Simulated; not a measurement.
# RuK2O6H4, r2SCAN +U: a self-consistent calculation at fixed positions

Program: an electronic-structure code (development build), plane waves with its own PAW datasets. The cell is a known structure type with other elements put in, then strained and with its atoms displaced. It was generated, and needn't be a real material.

## Input

Lengths are in Å, energies in eV and positions fractional. Keys for the starting density, mixing and convergence are left out.

```yaml
crystal:
  lattice:
    - [0.094894, 5.481385, 0.00958]
    - [5.751838, 0.094894, -0.156392]
    - [3.0552, 2.780064, -4.704297]
  atoms:
    - { symbol: Ru, position: [0.494182, 0.495572, 0.005967] }
    - { symbol: K, position: [0.244001, 0.744604, 0.505748] }
    - { symbol: K, position: [0.753007, 0.253703, 0.492652] }
    - { symbol: O, position: [0.309222, 0.322384, 0.373381] }
    - { symbol: O, position: [0.683282, 0.67925, 0.626313] }
    - { symbol: O, position: [0.740186, 0.73875, 0.016744] }
    - { symbol: O, position: [0.750674, 0.248377, 0.007228] }
    - { symbol: O, position: [0.254155, 0.243136, 0.997899] }
    - { symbol: O, position: [0.248449, 0.754476, 0.988677] }
    - { symbol: H, position: [0.880967, 0.876317, 0.995567] }
    - { symbol: H, position: [0.882934, 0.126481, 0.996374] }
    - { symbol: H, position: [0.127848, 0.133435, 0.001295] }
    - { symbol: H, position: [0.134044, 0.866539, 0.999515] }
kpoints:
  mp_grid: { grid: [4, 4, 4], shift: [0.0, 0.5, 0.5] }
magnetization:
  spin_polarized: false
scf:
  occupations: { method: fermi_dirac }
  lower_state_search: "off"
hamiltonian:
  pseudopotentials: { kind: paw }
  xc: r2scan
  hubbard:
    projectors: all-electron-ortho-atomic
    sites: [{ species: Ru, l: d, u: 2.16, j: 0.41 }]
basis:
  ecutwfc: 500
```

## Result

- Free energy: -12444.2287 eV per cell, -957.2484 eV per atom (its zero depends on the PAW datasets)
- Energy extrapolated to zero smearing: -12444.1617 eV per cell
- Valence electrons: 74
- k-points at the start of the run: 32
- Spin: not polarised

Electrons near each atom are the smooth valence density's integral over a sphere (radii in Å: Ru 1.40, K 1.40, O 0.95, H 0.66). The spheres may overlap, only waves up to 11 Å⁻¹ are summed, and the values aren't ionic charges.

| Atom | Electrons |
|---|---|
| Ru 1 | 16.39 |
| K 2 | 7.83 |
| K 3 | 7.83 |
| O 4 | 5.72 |
| O 5 | 5.66 |
| O 6 | 5.79 |
| O 7 | 5.85 |
| O 8 | 5.89 |
| O 9 | 5.96 |
| H 10 | 0.89 |
| H 11 | 0.99 |
| H 12 | 1.14 |
| H 13 | 1.29 |

Eigenvalues of the Hubbard occupation matrices (for one spin):

- Ru 1 4d: 0.38 0.49 0.57 0.58 0.94

Long-wave Fourier components of the smooth valence density, as its integral over the cell times exp(-iG·r), in electrons:

| h k l | d, Å | Re | Im |
|---|---|---|---|
| 0 1 1 | 5.005 | -14.5 | 0.13 |
| 0 1 0 | 4.762 | -15.5 | -0.31 |
| 1 0 0 | 4.724 | -14.6 | -0.63 |
| 1 0 1 | 4.704 | -13.5 | -0.19 |
| 0 0 1 | 4.626 | 15.9 | -0.86 |
| 1 1 1 | 4.033 | 10.1 | 0.01 |
| 1 -1 0 | 3.899 | 9.98 | -0.18 |
| 1 1 2 | 3.095 | 14.0 | 0.37 |
| 1 -1 -1 | 3.044 | 13.7 | 0.31 |
| 1 1 0 | 2.988 | 14.2 | -0.15 |
| 1 -1 1 | 2.922 | 13.9 | -1.32 |
| 0 2 1 | 2.871 | 9.38 | -0.33 |
| 0 1 2 | 2.782 | 0.81 | 0.38 |
| 2 0 1 | 2.740 | 8.98 | 0.86 |

This state isn't known to be the ground state.
